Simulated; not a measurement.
# Mg2H4, PBE: a self-consistent calculation at fixed positions

Program: an electronic-structure code (development build), plane waves with its own PAW datasets. The cell is strained, with displaced atoms. It was generated, and needn't be a real material.

## Input

Lengths are in Å, energies in eV and positions fractional. Keys for the starting density, mixing and convergence are left out.

```yaml
crystal:
  lattice:
    - [4.511362, 0.004799, -0.001376]
    - [0.004799, 4.519629, 0.001436]
    - [-0.000911, 0.000951, 2.990471]
  atoms:
    - { symbol: Mg, position: [0.034169, 0.980898, 0.997038] }
    - { symbol: Mg, position: [0.515784, 0.530437, 0.497612] }
    - { symbol: H, position: [0.260503, 0.267142, 0.027308] }
    - { symbol: H, position: [0.150712, 0.819782, 0.464161] }
    - { symbol: H, position: [0.723558, 0.6658, 0.01456] }
    - { symbol: H, position: [0.804449, 0.177354, 0.552453] }
kpoints:
  mp_grid: { grid: [4, 4, 6], shift: [0.5, 0.5, 0.5] }
magnetization:
  spin_polarized: false
scf:
  occupations: { method: fermi_dirac }
  lower_state_search: "off"
hamiltonian:
  pseudopotentials: { kind: paw }
  xc: pbe
basis:
  ecutwfc: 420
```

## Result

- Free energy: -3911.3637 eV per cell, -651.8939 eV per atom (its zero depends on the PAW datasets)
- Energy extrapolated to zero smearing: -3911.3637 eV per cell
- Valence electrons: 24
- k-points at the start of the run: 48
- Spin: not polarised

Electrons near each atom are the smooth valence density's integral over a sphere (radii in Å: Mg 1.40, H 0.66). The spheres may overlap, only waves up to 11 Å⁻¹ are summed, and the values aren't ionic charges.

| Atom | Electrons |
|---|---|
| Mg 1 | 9.37 |
| Mg 2 | 8.96 |
| H 3 | 0.70 |
| H 4 | 0.74 |
| H 5 | 0.71 |
| H 6 | 0.67 |

Long-wave Fourier components of the smooth valence density, as its integral over the cell times exp(-iG·r), in electrons:

| h k l | d, Å | Re | Im |
|---|---|---|---|
| 0 1 0 | 4.520 | 0.37 | 2.34 |
| 1 0 0 | 4.511 | 0.53 | -0.82 |
| 1 1 0 | 3.196 | 14.4 | -2.92 |
| 1 -1 0 | 3.189 | 14.7 | -2.11 |
| 0 0 1 | 2.990 | 0.06 | -0.12 |
| 0 1 1 | 2.495 | 12.1 | -0.30 |
| 1 0 -1 | 2.493 | 12.4 | -2.30 |
| 0 1 -1 | 2.493 | 11.5 | -0.90 |
| 1 0 1 | 2.492 | 11.6 | -1.84 |
| 0 2 0 | 2.260 | 10.1 | -1.25 |
| 2 0 0 | 2.256 | 9.90 | -4.20 |
| 1 1 1 | 2.184 | -1.95 | 0.93 |
| 1 1 -1 | 2.184 | -1.88 | 0.49 |
| 1 -1 -1 | 2.183 | 1.74 | -2.41 |

This state isn't known to be the ground state.
